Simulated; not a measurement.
# Ca2O10RbTa3, r2SCAN: a self-consistent calculation at fixed positions

Program: an electronic-structure code (development build), plane waves with its own PAW datasets. The cell is a known structure type with other elements put in, at an estimated volume, with no exact symmetry. It was generated, and needn't be a real material.

## Input

Lengths are in Å, energies in eV and positions fractional. Keys for the starting density, mixing and convergence are left out.

```yaml
crystal:
  lattice:
    - [3.99854469, 0.04556663, -0.06828112]
    - [0.04556663, 3.86893025, -0.08414955]
    - [-0.26630634, -0.3281952, 15.76307918]
  atoms:
    - { symbol: Ca, position: [0.496524, 0.495191, 0.14646] }
    - { symbol: Ca, position: [0.50521, 0.506408, 0.856658] }
    - { symbol: O, position: [0.980189, 0.987719, 0.402898] }
    - { symbol: O, position: [0.010941, 0.006353, 0.597744] }
    - { symbol: O, position: [0.002217, 0.514742, 0.263539] }
    - { symbol: O, position: [0.486521, 0.995092, 0.265013] }
    - { symbol: O, position: [0.009549, 0.509468, 0.736436] }
    - { symbol: O, position: [0.509874, 0.996147, 0.736412] }
    - { symbol: O, position: [0.996621, 0.506841, 0.996073] }
    - { symbol: O, position: [0.498564, 0.992693, 0.000526] }
    - { symbol: O, position: [0.991096, 0.993056, 0.120032] }
    - { symbol: O, position: [0.000375, 0.017677, 0.878307] }
    - { symbol: Rb, position: [0.496058, 0.507442, 0.504542] }
    - { symbol: Ta, position: [0.985677, 0.990267, 0.999635] }
    - { symbol: Ta, position: [0.991633, 0.997339, 0.281606] }
    - { symbol: Ta, position: [0.003188, 0.009781, 0.718399] }
kpoints:
  mp_grid: { grid: [5, 5, 2], shift: [0.0, 0.5, 0.5] }
magnetization:
  spin_polarized: false
scf:
  occupations: { method: methfessel_paxton, width: 0.0127 }
  lower_state_search: "off"
hamiltonian:
  pseudopotentials: { kind: paw }
  xc: r2scan
basis:
  ecutwfc: 500
```

## Result

- Free energy: -42462.0937 eV per cell, -2653.8809 eV per atom (its zero depends on the PAW datasets)
- Energy extrapolated to zero smearing: -42462.0937 eV per cell
- Valence electrons: 128
- k-points at the start of the run: 25
- Spin: not polarised

Electrons near each atom are the smooth valence density's integral over a sphere (radii in Å: Ca 1.40, O 0.95, Rb 1.40, Ta 1.40). The spheres may overlap, only waves up to 11 Å⁻¹ are summed, and the values aren't ionic charges.

| Atom | Electrons |
|---|---|
| Ca 1 | 8.26 |
| Ca 2 | 8.26 |
| O 3 | 5.61 |
| O 4 | 5.63 |
| O 5 | 5.85 |
| O 6 | 5.79 |
| O 7 | 5.84 |
| O 8 | 5.78 |
| O 9 | 5.89 |
| O 10 | 5.82 |
| O 11 | 5.76 |
| O 12 | 5.75 |
| Rb 13 | 7.44 |
| Ta 14 | 12.27 |
| Ta 15 | 11.77 |
| Ta 16 | 11.74 |

Long-wave Fourier components of the smooth valence density, as its integral over the cell times exp(-iG·r), in electrons:

| h k l | d, Å | Re | Im |
|---|---|---|---|
| 0 0 1 | 15.746 | 19.4 | 0.37 |
| 0 0 2 | 7.873 | -12.8 | 0.05 |
| 0 0 3 | 5.248 | 12.6 | 1.25 |
| 1 0 0 | 3.996 | 26.7 | 1.10 |
| 0 0 4 | 3.936 | 24.8 | 0.04 |
| 1 0 -1 | 3.904 | 0.79 | 0.80 |
| 0 1 0 | 3.866 | 26.3 | 1.86 |
| 1 0 1 | 3.843 | 1.85 | 1.10 |
| 0 1 -1 | 3.791 | -0.21 | 0.51 |
| 0 1 1 | 3.718 | 2.44 | 0.14 |
| 1 0 -2 | 3.612 | -3.35 | 0.56 |
| 0 1 -2 | 3.529 | -3.80 | 0.45 |
| 1 0 2 | 3.517 | -5.40 | 1.40 |
| 0 1 2 | 3.414 | -4.54 | 0.48 |

This state isn't known to be the ground state.
